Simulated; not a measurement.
# Mg8Yb4, PBE: a self-consistent calculation at fixed positions

Program: an electronic-structure code (development build), plane waves with its own PAW datasets. The cell is strained, with displaced atoms. It was generated, and needn't be a real material.

## Input

Lengths are in Å, energies in eV and positions fractional. Keys for the starting density, mixing and convergence are left out.

```yaml
crystal:
  lattice:
    - [6.346249, 0.019215, -0.003135]
    - [-3.156484, 5.323528, -0.002625]
    - [-0.00508, -0.007844, 10.242644]
  atoms:
    - { symbol: Mg, position: [0.848771, 0.675007, 0.265729] }
    - { symbol: Mg, position: [0.16242, 0.826898, 0.738526] }
    - { symbol: Mg, position: [0.296736, 0.136113, 0.23414] }
    - { symbol: Mg, position: [0.156326, 0.349727, 0.719217] }
    - { symbol: Mg, position: [0.804335, 0.165587, 0.263222] }
    - { symbol: Mg, position: [0.639292, 0.836045, 0.736778] }
    - { symbol: Yb, position: [0.36855, 0.696566, 0.07569] }
    - { symbol: Yb, position: [0.660472, 0.33159, 0.565774] }
    - { symbol: Yb, position: [0.315285, 0.58553, 0.456737] }
    - { symbol: Yb, position: [0.650755, 0.326321, 0.930296] }
    - { symbol: Mg, position: [0.992767, 0.980839, 0.036427] }
    - { symbol: Mg, position: [0.95378, 0.992189, 0.504877] }
kpoints:
  mp_grid: { grid: [4, 4, 2], shift: [0.5, 0.5, 0.0] }
magnetization:
  spin_polarized: false
scf:
  occupations: { method: fermi_dirac }
  lower_state_search: "off"
hamiltonian:
  pseudopotentials: { kind: paw }
  xc: pbe
basis:
  ecutwfc: 420
```

## Result

- Free energy: -70570.5638 eV per cell, -5880.8803 eV per atom (its zero depends on the PAW datasets)
- Energy extrapolated to zero smearing: -70570.2967 eV per cell
- Valence electrons: 176
- k-points at the start of the run: 16
- Spin: not polarised

Electrons near each atom are the smooth valence density's integral over a sphere (radii in Å: Mg 1.40, Yb 1.40). The spheres may overlap, only waves up to 11 Å⁻¹ are summed, and the values aren't ionic charges.

| Atom | Electrons |
|---|---|
| Mg 1 | 8.89 |
| Mg 2 | 8.84 |
| Mg 3 | 8.92 |
| Mg 4 | 8.92 |
| Mg 5 | 8.88 |
| Mg 6 | 8.87 |
| Yb 7 | 21.93 |
| Yb 8 | 21.95 |
| Yb 9 | 21.98 |
| Yb 10 | 21.92 |
| Mg 11 | 8.89 |
| Mg 12 | 8.92 |

Long-wave Fourier components of the smooth valence density, as its integral over the cell times exp(-iG·r), in electrons:

| h k l | d, Å | Re | Im |
|---|---|---|---|
| 0 0 1 | 10.243 | -6.34 | 0.29 |
| 1 0 0 | 5.469 | -19.4 | 2.00 |
| 1 -1 0 | 5.439 | -10.1 | 4.05 |
| 0 1 0 | 5.333 | -17.5 | -3.02 |
| 0 0 2 | 5.121 | 22.5 | -14.4 |
| 1 0 -1 | 4.827 | 4.27 | 5.24 |
| 1 0 1 | 4.821 | -18.0 | -3.31 |
| 1 -1 -1 | 4.804 | -16.8 | -2.41 |
| 1 -1 1 | 4.804 | 5.97 | -14.3 |
| 0 1 -1 | 4.733 | -0.10 | 11.3 |
| 0 1 1 | 4.727 | 24.2 | 2.35 |
| 1 0 -2 | 3.741 | -12.1 | -0.91 |
| 1 0 2 | 3.735 | -28.8 | 2.69 |
| 1 -1 -2 | 3.729 | -13.8 | 4.69 |

This state isn't known to be the ground state.
